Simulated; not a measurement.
# CeSi2Rh2, a composed functional: a self-consistent calculation at fixed positions

Program: an electronic-structure code (development build), plane waves with its own PAW datasets. The cell is a known structure type with other elements put in, then strained and with its atoms displaced. It was generated, and needn't be a real material.

## Input

Lengths are in Å, energies in eV and positions fractional. Keys for the starting density, mixing and convergence are left out.

```yaml
crystal:
  lattice:
    - [0.014876, 4.036336, -0.000249]
    - [4.031336, 0.014876, 5.8e-05]
    - [2.023035, 2.025912, -4.966317]
  atoms:
    - { symbol: Ce, position: [0.006455, 0.976935, 0.015287] }
    - { symbol: Si, position: [0.400556, 0.391483, 0.259157] }
    - { symbol: Si, position: [0.640143, 0.629231, 0.74674] }
    - { symbol: Rh, position: [0.736584, 0.261029, 0.495066] }
    - { symbol: Rh, position: [0.244102, 0.745614, 0.489145] }
kpoints:
  mp_grid: { grid: [3, 3, 2], shift: [0, 0, 0] }
magnetization:
  spin_polarized: false
scf:
  occupations: { method: gaussian, width: 0.0183 }
hamiltonian:
  pseudopotentials: { kind: paw }
  xc:
    exchange: pbe
    correlation: pbe
    exx: { coeff: 0.276, omega: 0.297 }
basis:
  ecutwfc: 420
```

## Result

The hybrid ran on the mesh above. Its free energy and density were then corrected to a 5×5×4 mesh, by adding the change that a PBE run showed between the two meshes.

- Free energy: -20667.0190 eV per cell, -4133.4038 eV per atom (its zero depends on the PAW datasets)
- Valence electrons: 54
- k-points at the start of the run: 10
- Spin: not polarised

Electrons near each atom are the smooth valence density's integral over a sphere (radii in Å: Ce 1.40, Si 1.40, Rh 1.40). The spheres may overlap, only waves up to 11 Å⁻¹ are summed, and the values aren't ionic charges.

| Atom | Electrons |
|---|---|
| Ce 1 | 9.26 |
| Si 2 | 4.23 |
| Si 3 | 3.91 |
| Rh 4 | 16.78 |
| Rh 5 | 16.77 |

Long-wave Fourier components of the smooth valence density, as its integral over the cell times exp(-iG·r), in electrons:

| h k l | d, Å | Re | Im |
|---|---|---|---|
| 0 0 1 | 4.966 | -20.5 | -2.20 |
| 1 0 1 | 3.740 | 3.95 | -0.49 |
| 1 0 0 | 3.739 | 2.98 | 0.04 |
| 0 1 0 | 3.735 | 2.25 | 1.11 |
| 0 1 1 | 3.735 | 5.56 | 0.57 |
| 1 1 1 | 2.863 | -14.8 | -2.27 |
| 1 -1 0 | 2.842 | -14.7 | -2.54 |
| 1 0 2 | 2.560 | 4.27 | -0.89 |
| 1 0 -1 | 2.560 | 4.77 | 0.07 |
| 0 1 -1 | 2.559 | 4.45 | 0.68 |
| 0 1 2 | 2.558 | 2.53 | -0.38 |
| 0 0 2 | 2.483 | 19.4 | 1.27 |
| 1 1 2 | 2.480 | 20.3 | 2.29 |
| 1 1 0 | 2.480 | 20.6 | 1.04 |

This state isn't known to be the ground state.
